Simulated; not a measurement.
# Cd2HgO2N2Br2, RPBE: a self-consistent calculation at fixed positions

Program: an electronic-structure code (development build), plane waves with its own PAW datasets. The cell is a stack of two films. It was generated, and needn't be a real material.

## Input

Lengths are in Å, energies in eV and positions fractional. Keys for the starting density, mixing and convergence are left out.

```yaml
crystal:
  lattice:
    - [5.978373, -0.003382, 0.125927]
    - [0.067852, -6.135836, 0.053516]
    - [0.131556, -0.054756, 6.422632]
  atoms:
    - { symbol: Cd, position: [0.568582, 0.470704, 0.131044] }
    - { symbol: Hg, position: [0.077392, 0.96509, 0.128956] }
    - { symbol: O, position: [0.909893, 0.669688, 0.134822] }
    - { symbol: O, position: [0.246104, 0.263669, 0.135447] }
    - { symbol: Cd, position: [0.205837, 0.212894, 0.454119] }
    - { symbol: "N", position: [0.94151, 0.461305, 0.463422] }
    - { symbol: "N", position: [0.448761, 0.954972, 0.461925] }
    - { symbol: Br, position: [0.426761, 0.442631, 0.796476] }
    - { symbol: Br, position: [0.954338, 0.975162, 0.797209] }
kpoints:
  mp_grid: { grid: [3, 3, 3], shift: [0.5, 0.5, 0.0] }
magnetization:
  spin_polarized: false
scf:
  occupations: { method: fermi_dirac }
  lower_state_search: "off"
hamiltonian:
  pseudopotentials: { kind: paw }
  xc: rpbe
basis:
  ecutwfc: 420
```

## Result

- Free energy: -37825.8070 eV per cell, -4202.8674 eV per atom (its zero depends on the PAW datasets)
- Energy extrapolated to zero smearing: -37825.6066 eV per cell
- Valence electrons: 96
- k-points at the start of the run: 14
- Spin: not polarised

Electrons near each atom are the smooth valence density's integral over a sphere (radii in Å: Cd 1.40, Hg 1.40, O 0.95, N 1.02, Br 1.40). The spheres may overlap, only waves up to 11 Å⁻¹ are summed, and the values aren't ionic charges.

| Atom | Electrons |
|---|---|
| Cd 1 | 18.59 |
| Hg 2 | 18.81 |
| O 3 | 5.39 |
| O 4 | 5.52 |
| Cd 5 | 18.93 |
| N 6 | 4.21 |
| N 7 | 4.26 |
| Br 8 | 6.10 |
| Br 9 | 6.20 |

Long-wave Fourier components of the smooth valence density, as its integral over the cell times exp(-iG·r), in electrons:

| h k l | d, Å | Re | Im |
|---|---|---|---|
| 0 0 1 | 6.418 | 9.02 | -30.5 |
| 0 1 0 | 6.135 | 0.75 | -18.3 |
| 1 0 0 | 5.974 | 9.37 | -21.0 |
| 0 1 1 | 4.473 | -9.59 | 16.5 |
| 1 0 1 | 4.466 | -7.40 | 8.78 |
| 0 1 -1 | 4.398 | -2.04 | 12.6 |
| 1 1 0 | 4.304 | 6.92 | -12.5 |
| 1 0 -1 | 4.285 | 4.39 | 15.9 |
| 1 -1 0 | 4.257 | 47.0 | -22.8 |
| 1 1 1 | 3.646 | 22.7 | 6.72 |
| 1 -1 1 | 3.576 | -2.65 | -30.7 |
| 1 -1 -1 | 3.519 | 30.7 | 1.37 |
| 1 1 -1 | 3.508 | 43.1 | 11.6 |
| 0 0 2 | 3.209 | 9.64 | -21.7 |

This state isn't known to be the ground state.
